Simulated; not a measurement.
# Ba2CaWO6, PBEsol: a self-consistent calculation at fixed positions

Program: an electronic-structure code (development build), plane waves with its own PAW datasets. The cell is strained, with displaced atoms. It was generated, and needn't be a real material.

## Input

Lengths are in Å, energies in eV and positions fractional. Keys for the starting density, mixing and convergence are left out.

```yaml
crystal:
  lattice:
    - [-0.007662, 5.99954, -0.006757]
    - [6.000957, -0.007662, -0.002481]
    - [2.998403, 3.00072, -4.252198]
  atoms:
    - { symbol: Ba, position: [0.718321, 0.210664, 0.535859] }
    - { symbol: Ba, position: [0.257164, 0.778949, 0.445134] }
    - { symbol: Ca, position: [0.986625, 0.974806, 0.993428] }
    - { symbol: W, position: [0.504596, 0.491184, 0.001836] }
    - { symbol: O, position: [0.280174, 0.263966, 0.471344] }
    - { symbol: O, position: [0.781981, 0.761145, 0.517002] }
    - { symbol: O, position: [0.250008, 0.231427, 0.019189] }
    - { symbol: O, position: [0.226758, 0.710385, 0.022134] }
    - { symbol: O, position: [0.771109, 0.75158, 0.957845] }
    - { symbol: O, position: [0.757377, 0.289153, 0.964183] }
kpoints:
  mp_grid: { grid: [4, 4, 4], shift: [0.5, 0.5, 0.0] }
magnetization:
  spin_polarized: false
scf:
  occupations: { method: gaussian, width: 0.2398 }
  lower_state_search: "off"
hamiltonian:
  pseudopotentials: { kind: paw }
  xc: pbesol
basis:
  ecutwfc: 420
```

## Result

- Free energy: -27151.9938 eV per cell, -2715.1994 eV per atom (its zero depends on the PAW datasets)
- Energy extrapolated to zero smearing: -27151.9938 eV per cell
- Valence electrons: 80
- k-points at the start of the run: 32
- Spin: not polarised

Electrons near each atom are the smooth valence density's integral over a sphere (radii in Å: Ba 1.40, Ca 1.40, W 1.40, O 0.95). The spheres may overlap, only waves up to 11 Å⁻¹ are summed, and the values aren't ionic charges.

| Atom | Electrons |
|---|---|
| Ba 1 | 7.35 |
| Ba 2 | 7.37 |
| Ca 3 | 9.06 |
| W 4 | 12.63 |
| O 5 | 5.64 |
| O 6 | 5.63 |
| O 7 | 5.60 |
| O 8 | 5.61 |
| O 9 | 5.68 |
| O 10 | 5.66 |

Long-wave Fourier components of the smooth valence density, as the integral over the cell of the density times exp(-iG·r), in electrons:

| h k l | d, Å | Re | Im |
|---|---|---|---|
| 1 0 1 | 4.906 | -8.71 | 1.18 |
| 0 1 1 | 4.903 | -5.52 | 1.00 |
| 0 1 0 | 4.899 | -2.13 | 0.83 |
| 1 0 0 | 4.895 | -2.34 | 0.79 |
| 1 -1 0 | 4.248 | 16.2 | -4.86 |
| 0 0 1 | 4.248 | 16.4 | 0.36 |
| 1 1 1 | 4.237 | 15.5 | -1.85 |
| 1 -1 1 | 3.005 | 10.6 | -0.70 |
| 1 1 2 | 3.003 | 10.8 | 5.20 |
| 1 -1 -1 | 3.002 | 10.3 | -1.67 |
| 0 2 1 | 3.001 | 10.5 | 0.46 |
| 2 0 1 | 3.000 | 9.78 | -1.71 |
| 1 1 0 | 2.997 | 9.83 | 5.29 |
| 1 0 2 | 2.563 | -1.19 | 0.83 |

This state isn't known to be the ground state.
